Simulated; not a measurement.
# K4Ag2P2, revPBE: a self-consistent calculation at fixed positions

Program: an electronic-structure code (development build), plane waves with its own PAW datasets. The cell is a known structure type with other elements put in, at an estimated volume. It was generated, and needn't be a real material.

## Input

Lengths are in Å, energies in eV and positions fractional. Keys for the starting density, mixing and convergence are left out.

```yaml
crystal:
  lattice:
    - [5.037412, 3.981667, 0.0]
    - [5.037412, -3.981667, 0.0]
    - [0.0, 0.0, -6.052938]
  atoms:
    - { symbol: K, position: [0.6873, 0.9699, 0.753] }
    - { symbol: K, position: [0.3127, 0.0301, 0.253] }
    - { symbol: K, position: [0.9699, 0.6873, 0.247] }
    - { symbol: K, position: [0.0301, 0.3127, 0.747] }
    - { symbol: Ag, position: [0.4982, 0.4982, 0.0] }
    - { symbol: Ag, position: [0.5018, 0.5018, 0.5] }
    - { symbol: P, position: [0.2419, 0.7581, 0.75] }
    - { symbol: P, position: [0.7581, 0.2419, 0.25] }
kpoints:
  mp_grid: { grid: [3, 3, 3], shift: [0.5, 0.5, 0.0] }
magnetization:
  spin_polarized: false
scf:
  occupations: { method: gaussian, width: 0.0804 }
  lower_state_search: "off"
hamiltonian:
  pseudopotentials: { kind: paw }
  xc: revpbe
basis:
  ecutwfc: 420
```

## Result

- Free energy: -22874.7930 eV per cell, -2859.3491 eV per atom (its zero depends on the PAW datasets)
- Energy extrapolated to zero smearing: -22874.7930 eV per cell
- Valence electrons: 84
- k-points at the start of the run: 8
- Spin: not polarised

Electrons near each atom are the smooth valence density's integral over a sphere (radii in Å: K 1.40, Ag 1.40, P 1.39). The spheres may overlap, only waves up to 11 Å⁻¹ are summed, and the values aren't ionic charges.

| Atom | Electrons |
|---|---|
| K 1 | 7.84 |
| K 2 | 7.84 |
| K 3 | 7.84 |
| K 4 | 7.84 |
| Ag 5 | 18.05 |
| Ag 6 | 18.05 |
| P 7 | 4.34 |
| P 8 | 4.34 |

Long-wave Fourier components of the smooth valence density, as the integral over the cell of the density times exp(-iG·r), in electrons:

| h k l | d, Å | Re | Im |
|---|---|---|---|
| 0 1 0 | 6.247 | -24.9 | 0.00 |
| 1 0 0 | 6.247 | -24.9 | 0.00 |
| 1 1 0 | 5.037 | 24.7 | 0.00 |
| 0 1 1 | 4.347 | 2.97 | -0.08 |
| 0 1 -1 | 4.347 | -2.97 | -0.08 |
| 1 0 1 | 4.347 | -2.97 | -0.08 |
| 1 0 -1 | 4.347 | 2.97 | -0.08 |
| 1 -1 0 | 3.982 | 18.6 | 0.00 |
| 1 1 1 | 3.872 | 0.00 | 1.05 |
| 1 1 -1 | 3.872 | 0.00 | 1.05 |
| 1 -1 1 | 3.326 | -21.0 | 0.00 |
| 1 -1 -1 | 3.326 | 21.0 | 0.00 |
| 0 2 0 | 3.124 | 24.5 | 0.00 |
| 2 0 0 | 3.124 | 24.5 | 0.00 |

This state isn't known to be the ground state.
